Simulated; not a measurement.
# Ta2V4, a composed functional: a self-consistent calculation at fixed positions

Program: an electronic-structure code (development build), plane waves with its own PAW datasets. The cell is disordered. It was generated, and needn't be a real material.

## Input

Lengths are in Å, energies in eV and positions fractional. Keys for the starting density, mixing and convergence are left out.

```yaml
crystal:
  lattice:
    - [4.653597, 1.419619, -0.892844]
    - [-0.264928, 4.288788, 1.007449]
    - [0.578642, -0.03644, 4.711117]
  atoms:
    - { symbol: Ta, position: [0.09511, 0.005861, 0.972229] }
    - { symbol: Ta, position: [0.597316, 0.180798, 0.597103] }
    - { symbol: V, position: [0.828054, 0.592149, 0.832564] }
    - { symbol: V, position: [0.426219, 0.386617, 0.044927] }
    - { symbol: V, position: [0.656233, 0.733149, 0.300792] }
    - { symbol: V, position: [0.208313, 0.762934, 0.527812] }
kpoints:
  mp_grid: { grid: [4, 4, 4], shift: [0.0, 0.0, 0.5] }
magnetization:
  spin_polarized: false
scf:
  occupations: { method: fermi_dirac }
  lower_state_search: "off"
hamiltonian:
  pseudopotentials: { kind: paw }
  xc: { exchange: r2scan, correlation: pbe }
basis:
  ecutwfc: 500
```

## Result

- Free energy: -31546.7145 eV per cell, -5257.7857 eV per atom (its zero depends on the PAW datasets)
- Energy extrapolated to zero smearing: -31546.5898 eV per cell
- Valence electrons: 78
- k-points at the start of the run: 32
- Spin: not polarised

Electrons near each atom are the smooth valence density's integral over a sphere (radii in Å: Ta 1.40, V 1.40). The spheres may overlap, only waves up to 11 Å⁻¹ are summed, and the values aren't ionic charges.

| Atom | Electrons |
|---|---|
| Ta 1 | 11.41 |
| Ta 2 | 11.42 |
| V 3 | 12.64 |
| V 4 | 12.48 |
| V 5 | 12.49 |
| V 6 | 12.31 |

Long-wave Fourier components of the smooth valence density, as its integral over the cell times exp(-iG·r), in electrons:

| h k l | d, Å | Re | Im |
|---|---|---|---|
| 1 0 0 | 4.835 | -7.67 | 3.38 |
| 0 0 1 | 4.611 | 3.24 | 5.23 |
| 0 1 0 | 4.226 | -3.73 | 10.7 |
| 1 1 0 | 3.554 | 5.18 | 2.88 |
| 0 1 1 | 3.544 | -0.88 | -10.3 |
| 1 0 -1 | 3.536 | 6.27 | -10.5 |
| 1 0 1 | 3.169 | 3.24 | 7.26 |
| 1 1 1 | 2.980 | -5.04 | -1.58 |
| 1 -1 0 | 2.907 | 8.07 | -15.6 |
| 0 1 -1 | 2.812 | -9.58 | -8.15 |
| 1 -1 -1 | 2.751 | 9.30 | 6.34 |
| 1 1 -1 | 2.675 | 0.11 | -4.27 |
| 2 0 0 | 2.418 | -4.84 | -7.71 |
| 2 1 0 | 2.307 | 7.86 | -28.3 |

This state isn't known to be the ground state.
